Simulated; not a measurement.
# Ni4O8H8Si, PBE: a self-consistent calculation at fixed positions

Program: an electronic-structure code (development build), plane waves with its own PAW datasets. The cell is a crystal's, with a point defect. It was generated, and needn't be a real material.

## Input

Lengths are in Å, energies in eV and positions fractional. Keys for the starting density, mixing and convergence are left out.

```yaml
crystal:
  lattice:
    - [4.757782, 2.766492, -0.022023]
    - [-3.199529, 5.580917, 0.046886]
    - [-0.033487, 0.020542, 4.705304]
  atoms:
    - { symbol: Ni, position: [0.010751, 0.00391, 0.989562] }
    - { symbol: Ni, position: [0.005111, 0.488636, 0.995834] }
    - { symbol: Ni, position: [0.498514, 0.256279, 0.027563] }
    - { symbol: Ni, position: [0.476105, 0.736769, 0.020496] }
    - { symbol: O, position: [0.135218, 0.265582, 0.21919] }
    - { symbol: O, position: [0.169324, 0.763729, 0.209716] }
    - { symbol: O, position: [0.679576, 0.996518, 0.214526] }
    - { symbol: O, position: [0.658061, 0.505623, 0.21725] }
    - { symbol: O, position: [0.327224, 0.486463, 0.782057] }
    - { symbol: O, position: [0.325303, 0.995468, 0.792028] }
    - { symbol: O, position: [0.833632, 0.256812, 0.783456] }
    - { symbol: O, position: [0.864684, 0.740382, 0.776743] }
    - { symbol: H, position: [0.154702, 0.264572, 0.458077] }
    - { symbol: H, position: [0.172864, 0.764996, 0.442664] }
    - { symbol: H, position: [0.669352, 0.001871, 0.44302] }
    - { symbol: H, position: [0.668629, 0.510707, 0.436296] }
    - { symbol: H, position: [0.348738, 0.478798, 0.54494] }
    - { symbol: H, position: [0.333407, 0.967185, 0.566618] }
    - { symbol: H, position: [0.819417, 0.252988, 0.543092] }
    - { symbol: H, position: [0.842196, 0.736788, 0.535127] }
    - { symbol: Si, position: [0.937017, 0.018101, 0.445501] }
kpoints:
  mp_grid: { grid: [3, 3, 4], shift: [0.5, 0.0, 0.5] }
magnetization:
  spin_polarized: false
scf:
  occupations: { method: fermi_dirac }
  lower_state_search: "off"
hamiltonian:
  pseudopotentials: { kind: paw }
  xc: pbe
basis:
  ecutwfc: 420
```

## Result

- Free energy: -28646.7541 eV per cell, -1364.1311 eV per atom (its zero depends on the PAW datasets)
- Energy extrapolated to zero smearing: -28646.4820 eV per cell
- Valence electrons: 132
- k-points at the start of the run: 18
- Spin: not polarised

Electrons near each atom are the smooth valence density's integral over a sphere (radii in Å: Ni 1.38, O 0.95, H 0.66, Si 1.40). The spheres may overlap, only waves up to 11 Å⁻¹ are summed, and the values aren't ionic charges.

| Atom | Electrons |
|---|---|
| Ni 1 | 18.08 |
| Ni 2 | 17.82 |
| Ni 3 | 17.49 |
| Ni 4 | 17.65 |
| O 5 | 5.72 |
| O 6 | 5.73 |
| O 7 | 5.82 |
| O 8 | 5.76 |
| O 9 | 5.68 |
| O 10 | 5.71 |
| O 11 | 5.68 |
| O 12 | 5.64 |
| H 13 | 0.75 |
| H 14 | 0.80 |
| H 15 | 0.94 |
| H 16 | 0.90 |
| H 17 | 0.74 |
| H 18 | 0.83 |
| H 19 | 0.81 |
| H 20 | 0.76 |
| Si 21 | 4.36 |

Long-wave Fourier components of the smooth valence density, as the integral over the cell of the density times exp(-iG·r), in electrons:

| h k l | d, Å | Re | Im |
|---|---|---|---|
| 0 1 0 | 6.432 | 0.18 | -1.87 |
| 1 0 0 | 5.503 | 4.82 | -3.36 |
| 0 0 1 | 4.705 | 64.1 | -4.01 |
| 1 1 0 | 4.195 | 7.03 | -1.38 |
| 1 -1 0 | 4.169 | 1.01 | 1.69 |
| 0 1 1 | 3.824 | -3.18 | -1.20 |
| 0 1 -1 | 3.771 | -2.90 | -1.06 |
| 1 0 -1 | 3.590 | -2.18 | -10.4 |
| 1 0 1 | 3.562 | 0.64 | 0.64 |
| 0 2 0 | 3.216 | 1.39 | 2.65 |
| 1 -1 -1 | 3.145 | -3.64 | 0.62 |
| 1 1 1 | 3.136 | 2.47 | -3.11 |
| 1 1 -1 | 3.126 | 3.10 | -1.01 |
| 1 -1 1 | 3.096 | 0.27 | -0.31 |

This state isn't known to be the ground state. Spin polarisation was switched off, and a magnetic state may lie much lower.
